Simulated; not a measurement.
# Ag2Sc2O4, PBE: a self-consistent calculation at fixed positions

Program: an electronic-structure code (development build), plane waves with its own PAW datasets. The cell is strained, with displaced atoms. It was generated, and needn't be a real material.

## Input

Lengths are in Å, energies in eV and positions fractional. Keys for the starting density, mixing and convergence are left out.

```yaml
crystal:
  lattice:
    - [1.643403, 2.848799, 0.002443]
    - [-1.646717, 2.850712, 0.002459]
    - [-6.1e-05, 0.010842, 12.603956]
  atoms:
    - { symbol: Ag, position: [0.312208, 0.312255, 0.237622] }
    - { symbol: Ag, position: [0.694939, 0.671679, 0.753908] }
    - { symbol: Sc, position: [0.049353, 0.97027, 0.991424] }
    - { symbol: Sc, position: [0.992778, 0.036818, 0.502535] }
    - { symbol: O, position: [0.349044, 0.322055, 0.096117] }
    - { symbol: O, position: [0.673428, 0.7188, 0.571987] }
    - { symbol: O, position: [0.290497, 0.413118, 0.426735] }
    - { symbol: O, position: [0.621621, 0.690429, 0.923717] }
kpoints:
  mp_grid: { grid: [6, 6, 2], shift: [0.0, 0.0, 0.5] }
magnetization:
  spin_polarized: false
scf:
  occupations: { method: fermi_dirac }
  lower_state_search: "off"
hamiltonian:
  pseudopotentials: { kind: paw }
  xc: pbe
basis:
  ecutwfc: 420
```

## Result

- Free energy: -21728.6195 eV per cell, -2716.0774 eV per atom (its zero depends on the PAW datasets)
- Energy extrapolated to zero smearing: -21728.6150 eV per cell
- Valence electrons: 84
- k-points at the start of the run: 36
- Spin: not polarised

Electrons near each atom are the smooth valence density's integral over a sphere (radii in Å: Ag 1.40, Sc 1.40, O 0.95). The spheres may overlap, only waves up to 11 Å⁻¹ are summed, and the values aren't ionic charges.

| Atom | Electrons |
|---|---|
| Ag 1 | 18.36 |
| Ag 2 | 17.92 |
| Sc 3 | 10.04 |
| Sc 4 | 10.10 |
| O 5 | 5.76 |
| O 6 | 5.69 |
| O 7 | 5.67 |
| O 8 | 5.76 |

Long-wave Fourier components of the smooth valence density, as the integral over the cell of the density times exp(-iG·r), in electrons:

| h k l | d, Å | Re | Im |
|---|---|---|---|
| 0 0 1 | 12.604 | 1.32 | 0.05 |
| 0 0 2 | 6.302 | -3.08 | -1.76 |
| 0 0 3 | 4.201 | -7.41 | 1.30 |
| 0 0 4 | 3.151 | 31.1 | 4.93 |
| 0 1 0 | 2.851 | -6.68 | 1.44 |
| 1 1 0 | 2.850 | -13.2 | -1.10 |
| 1 0 0 | 2.848 | -5.83 | -2.22 |
| 0 1 1 | 2.781 | -27.6 | 1.35 |
| 1 1 1 | 2.781 | 24.4 | -0.60 |
| 0 1 -1 | 2.780 | 29.0 | -0.46 |
| 1 1 -1 | 2.779 | -23.9 | -1.24 |
| 1 0 1 | 2.779 | -31.6 | -2.11 |
| 1 0 -1 | 2.777 | 26.0 | -2.99 |
| 0 1 2 | 2.598 | 12.3 | 1.25 |

This state isn't known to be the ground state.
